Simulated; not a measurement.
# Ru4Lu2, PBE: a self-consistent calculation at fixed positions

Program: an electronic-structure code (development build), plane waves with its own PAW datasets. The cell is a known structure type with other elements put in, at an estimated volume. It was generated, and needn't be a real material.

## Input

Lengths are in Å, energies in eV and positions fractional. Keys for the starting density, mixing and convergence are left out.

```yaml
crystal:
  lattice:
    - [0.0, 3.746875, 3.746875]
    - [3.746875, 0.0, 3.746875]
    - [3.746875, 3.746875, 0.0]
  atoms:
    - { symbol: Ru, position: [0.625, 0.625, 0.625] }
    - { symbol: Ru, position: [0.125, 0.625, 0.625] }
    - { symbol: Ru, position: [0.625, 0.625, 0.125] }
    - { symbol: Ru, position: [0.625, 0.125, 0.625] }
    - { symbol: Lu, position: [0.0, 0.0, 0.0] }
    - { symbol: Lu, position: [0.25, 0.25, 0.25] }
kpoints:
  mp_grid: { grid: [4, 4, 4], shift: [0.0, 0.0, 0.0] }
magnetization:
  spin_polarized: false
scf:
  occupations: { method: fermi_dirac, width: 0.09 }
  lower_state_search: "off"
hamiltonian:
  pseudopotentials: { kind: paw }
  xc: pbe
basis:
  ecutwfc: 420
```

## Result

- Free energy: -52981.4859 eV per cell, -8830.2477 eV per atom (its zero depends on the PAW datasets)
- Energy extrapolated to zero smearing: -52981.3753 eV per cell
- Valence electrons: 114
- k-points at the start of the run: 8
- Spin: not polarised

Electrons near each atom are the smooth valence density's integral over a sphere (radii in Å: Ru 1.40, Lu 1.40). The spheres may overlap, only waves up to 11 Å⁻¹ are summed, and the values aren't ionic charges.

| Atom | Electrons |
|---|---|
| Ru 1 | 15.29 |
| Ru 2 | 15.29 |
| Ru 3 | 15.29 |
| Ru 4 | 15.29 |
| Lu 5 | 22.97 |
| Lu 6 | 22.97 |

Long-wave Fourier components of the smooth valence density, as the integral over the cell of the density times exp(-iG·r), in electrons:

| h k l | d, Å | Re | Im |
|---|---|---|---|
| 0 0 1 | 4.327 | 2.86 | -2.86 |
| 0 1 0 | 4.327 | 2.86 | -2.86 |
| 1 0 0 | 4.327 | 2.86 | -2.86 |
| 1 1 1 | 4.327 | 2.86 | 2.86 |
| 0 1 -1 | 2.649 | 31.6 | 0.00 |
| 1 0 -1 | 2.649 | 31.6 | 0.00 |
| 1 1 2 | 2.649 | 31.6 | 0.00 |
| 1 2 1 | 2.649 | 31.6 | 0.00 |
| 1 -1 0 | 2.649 | 31.6 | 0.00 |
| 2 1 1 | 2.649 | 31.6 | 0.00 |
| 0 1 2 | 2.260 | 23.9 | 23.9 |
| 0 2 1 | 2.260 | 23.9 | 23.9 |
| 1 0 2 | 2.260 | 23.9 | 23.9 |
| 1 1 -1 | 2.260 | 23.9 | -23.9 |

This state isn't known to be the ground state.
